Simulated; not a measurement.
# Ru2La4, LDA with spin-orbit coupling: a self-consistent calculation at fixed positions

Program: an electronic-structure code (development build), plane waves with its own PAW datasets. The cell is a known structure type with other elements put in, then strained and with its atoms displaced. It was generated, and needn't be a real material.

## Input

Lengths are in Å, energies in eV and positions fractional. Keys for the starting density, mixing and convergence are left out.

```yaml
crystal:
  lattice:
    - [-4.03907, 3.62728, 3.312017]
    - [4.083885, -3.696847, 3.444583]
    - [4.13157, 3.789348, -3.392643]
  atoms:
    - { symbol: Ru, position: [0.258549, 0.262084, 0.00405], spin: 2, spin_axis: [0.63051, 0.57828, -0.51774] }
    - { symbol: Ru, position: [0.732885, 0.731293, 0.001564], spin: 2, spin_axis: [0.63051, 0.57828, -0.51774] }
    - { symbol: La, position: [0.663653, 0.166099, 0.839125] }
    - { symbol: La, position: [0.151257, 0.315574, 0.490877] }
    - { symbol: La, position: [0.319018, 0.837919, 0.164202] }
    - { symbol: La, position: [0.808493, 0.644461, 0.488858] }
kpoints:
  mp_grid: { grid: [4, 4, 3], shift: [0.5, 0.0, 0.5] }
magnetization:
  noncollinear: true
  spin_orbit: true
scf:
  occupations: { method: fermi_dirac }
hamiltonian:
  pseudopotentials: { kind: paw_fr }
  xc: lda
basis:
  ecutwfc: 420
```

## Result

- Free energy: -35842.3620 eV per cell, -5973.7270 eV per atom (its zero depends on the PAW datasets)
- Energy extrapolated to zero smearing: -35842.2133 eV per cell
- Valence electrons: 76
- k-points at the start of the run: 48
- Spin: spinor wavefunctions, with every site's spin moment under 0.01 μB

Electrons near each atom are the smooth valence density's integral over a sphere (radii in Å: Ru 1.40, La 1.40). The spheres may overlap, only waves up to 11 Å⁻¹ are summed, and the values aren't ionic charges.

| Atom | Electrons |
|---|---|
| Ru 1 | 14.81 |
| Ru 2 | 14.80 |
| La 3 | 8.15 |
| La 4 | 8.15 |
| La 5 | 8.15 |
| La 6 | 8.16 |

Long-wave Fourier components of the smooth valence density, as its integral over the cell times exp(-iG·r), in electrons:

| h k l | d, Å | Re | Im |
|---|---|---|---|
| 0 0 1 | 5.570 | 20.2 | -1.60 |
| 1 -1 0 | 5.439 | 20.0 | -0.89 |
| 0 1 0 | 5.252 | -2.53 | -1.13 |
| 1 0 -1 | 5.183 | -1.51 | -0.05 |
| 0 1 -1 | 5.047 | -1.74 | 0.39 |
| 1 0 0 | 4.941 | -2.10 | 0.45 |
| 1 -1 -1 | 4.107 | 12.4 | 0.52 |
| 1 -1 1 | 3.707 | 11.1 | -0.99 |
| 1 1 -1 | 3.377 | -2.11 | 0.92 |
| 0 1 1 | 3.199 | 11.2 | 0.67 |
| 1 0 -2 | 3.195 | 11.8 | 0.57 |
| 1 -2 0 | 3.176 | -15.8 | 0.71 |
| 2 -1 -1 | 3.119 | -14.2 | -1.21 |
| 0 1 -2 | 3.061 | -13.9 | -0.16 |

This state isn't known to be the ground state.
